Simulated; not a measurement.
# Hg2Tl4S8, r2SCAN: a self-consistent calculation at fixed positions

Program: an electronic-structure code (development build), plane waves with its own PAW datasets. The cell is a known structure type with other elements put in, then strained and with its atoms displaced. It was generated, and needn't be a real material.

## Input

Lengths are in Å, energies in eV and positions fractional. Keys for the starting density, mixing and convergence are left out.

```yaml
crystal:
  lattice:
    - [-0.015418, 4.112021, -0.025717]
    - [7.116657, -2.082915, 0.006779]
    - [-0.457647, 2.135799, -12.314118]
  atoms:
    - { symbol: Hg, position: [0.990985, 0.024717, 0.002193] }
    - { symbol: Hg, position: [0.979575, 0.491835, 0.492619] }
    - { symbol: Tl, position: [0.203305, 0.073732, 0.62343] }
    - { symbol: Tl, position: [0.768453, 0.921357, 0.37056] }
    - { symbol: Tl, position: [0.363167, 0.543686, 0.847407] }
    - { symbol: Tl, position: [0.647875, 0.451407, 0.1466] }
    - { symbol: S, position: [0.734589, 0.337654, 0.948502] }
    - { symbol: S, position: [0.274942, 0.679297, 0.062288] }
    - { symbol: S, position: [0.974958, 0.827319, 0.830662] }
    - { symbol: S, position: [0.060424, 0.180696, 0.156892] }
    - { symbol: S, position: [0.601501, 0.813435, 0.576627] }
    - { symbol: S, position: [0.385165, 0.187384, 0.418928] }
    - { symbol: S, position: [0.899178, 0.383049, 0.66844] }
    - { symbol: S, position: [0.179316, 0.676406, 0.313759] }
kpoints:
  mp_grid: { grid: [5, 3, 2], shift: [0.5, 0.5, 0.5] }
magnetization:
  spin_polarized: false
scf:
  occupations: { method: fermi_dirac, width: 0.0686 }
  lower_state_search: "off"
hamiltonian:
  pseudopotentials: { kind: paw }
  xc: r2scan
basis:
  ecutwfc: 500
```

## Result

- Free energy: -80735.7394 eV per cell, -5766.8385 eV per atom (its zero depends on the PAW datasets)
- Energy extrapolated to zero smearing: -80735.7073 eV per cell
- Valence electrons: 140
- k-points at the start of the run: 15
- Spin: not polarised

Electrons near each atom are the smooth valence density's integral over a sphere (radii in Å: Hg 1.40, Tl 1.40, S 1.32). The spheres may overlap, only waves up to 11 Å⁻¹ are summed, and the values aren't ionic charges.

| Atom | Electrons |
|---|---|
| Hg 1 | 18.68 |
| Hg 2 | 18.54 |
| Tl 3 | 11.10 |
| Tl 4 | 11.12 |
| Tl 5 | 11.08 |
| Tl 6 | 11.16 |
| S 7 | 5.21 |
| S 8 | 5.12 |
| S 9 | 5.14 |
| S 10 | 5.39 |
| S 11 | 5.16 |
| S 12 | 5.16 |
| S 13 | 5.21 |
| S 14 | 5.15 |

Long-wave Fourier components of the smooth valence density, as its integral over the cell times exp(-iG·r), in electrons:

| h k l | d, Å | Re | Im |
|---|---|---|---|
| 0 0 1 | 12.301 | -1.16 | -1.76 |
| 0 1 0 | 7.104 | -4.27 | -2.42 |
| 0 1 -1 | 6.249 | 6.13 | -1.72 |
| 0 0 2 | 6.151 | 30.5 | -0.54 |
| 0 1 1 | 6.059 | 6.42 | -3.33 |
| 0 1 -2 | 4.734 | 19.7 | -4.87 |
| 0 1 2 | 4.570 | -9.27 | -5.92 |
| 0 0 3 | 4.100 | -1.02 | -3.01 |
| 1 -1 1 | 3.921 | 23.0 | 4.59 |
| 1 0 1 | 3.894 | 8.53 | 0.58 |
| 1 -1 0 | 3.893 | 10.5 | 2.42 |
| 1 0 0 | 3.891 | 27.1 | 1.26 |
| 0 1 -3 | 3.607 | 43.6 | -2.96 |
| 1 -1 2 | 3.595 | -17.2 | -0.31 |

This state isn't known to be the ground state.
